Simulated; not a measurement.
# S12Te4, a composed functional: a self-consistent calculation at fixed positions

Program: an electronic-structure code (development build), plane waves with its own PAW datasets. The cell is a known structure type with other elements put in, at an estimated volume. It was generated, and needn't be a real material.

## Input

Lengths are in Å, energies in eV and positions fractional. Keys for the starting density, mixing and convergence are left out.

```yaml
crystal:
  lattice:
    - [7.735235, 0.0, 0.0]
    - [0.0, 8.182479, 0.0]
    - [0.0, 0.0, 5.110863]
  atoms:
    - { symbol: S, position: [0.0205, 0.25, 0.923] }
    - { symbol: S, position: [0.4795, 0.75, 0.423] }
    - { symbol: S, position: [0.5205, 0.25, 0.577] }
    - { symbol: S, position: [0.9795, 0.75, 0.077] }
    - { symbol: Te, position: [0.36608, 0.25, 0.06192] }
    - { symbol: Te, position: [0.13392, 0.75, 0.56192] }
    - { symbol: Te, position: [0.86608, 0.25, 0.43808] }
    - { symbol: Te, position: [0.63392, 0.75, 0.93808] }
    - { symbol: S, position: [0.165, 0.066, 0.3906] }
    - { symbol: S, position: [0.335, 0.934, 0.8906] }
    - { symbol: S, position: [0.665, 0.434, 0.1094] }
    - { symbol: S, position: [0.835, 0.566, 0.6094] }
    - { symbol: S, position: [0.835, 0.934, 0.6094] }
    - { symbol: S, position: [0.665, 0.066, 0.1094] }
    - { symbol: S, position: [0.335, 0.566, 0.8906] }
    - { symbol: S, position: [0.165, 0.434, 0.3906] }
kpoints:
  mp_grid: { grid: [3, 3, 4], shift: [0.5, 0.0, 0.5] }
magnetization:
  spin_polarized: false
scf:
  occupations: { method: gaussian, width: 0.1216 }
  lower_state_search: "off"
hamiltonian:
  pseudopotentials: { kind: paw }
  xc: { exchange: { rpbe: 0.62, rpw86: 0.38 }, correlation: lyp }
basis:
  ecutwfc: 420
```

## Result

- Free energy: -38917.7050 eV per cell, -2432.3566 eV per atom (its zero depends on the PAW datasets)
- Energy extrapolated to zero smearing: -38917.6624 eV per cell
- Valence electrons: 136
- k-points at the start of the run: 8
- Spin: not polarised

Electrons near each atom are the smooth valence density's integral over a sphere (radii in Å: S 1.32, Te 1.40). The spheres may overlap, only waves up to 11 Å⁻¹ are summed, and the values aren't ionic charges.

| Atom | Electrons |
|---|---|
| S 1 | 5.13 |
| S 2 | 5.13 |
| S 3 | 5.13 |
| S 4 | 5.13 |
| Te 5 | 13.87 |
| Te 6 | 13.87 |
| Te 7 | 13.87 |
| Te 8 | 13.87 |
| S 9 | 5.16 |
| S 10 | 5.16 |
| S 11 | 5.16 |
| S 12 | 5.16 |
| S 13 | 5.16 |
| S 14 | 5.16 |
| S 15 | 5.16 |
| S 16 | 5.16 |

Long-wave Fourier components of the smooth valence density, as its integral over the cell times exp(-iG·r), in electrons:

| h k l | d, Å | Re | Im |
|---|---|---|---|
| 0 1 1 | 4.335 | -18.6 | 0.00 |
| 0 1 -1 | 4.335 | 18.6 | 0.00 |
| 1 0 1 | 4.264 | -27.3 | 0.00 |
| 1 0 -1 | 4.264 | -27.3 | 0.00 |
| 0 2 0 | 4.091 | -40.4 | 0.00 |
| 2 0 0 | 3.868 | -4.79 | 0.00 |
| 1 1 1 | 3.781 | -24.2 | 0.00 |
| 1 1 -1 | 3.781 | -24.2 | 0.00 |
| 1 -1 1 | 3.781 | 24.2 | 0.00 |
| 1 -1 -1 | 3.781 | 24.2 | 0.00 |
| 2 1 0 | 3.497 | 28.8 | 0.00 |
| 2 -1 0 | 3.497 | -28.8 | 0.00 |
| 2 0 1 | 3.084 | 3.51 | 0.00 |
| 2 0 -1 | 3.084 | -3.51 | 0.00 |

This state isn't known to be the ground state.
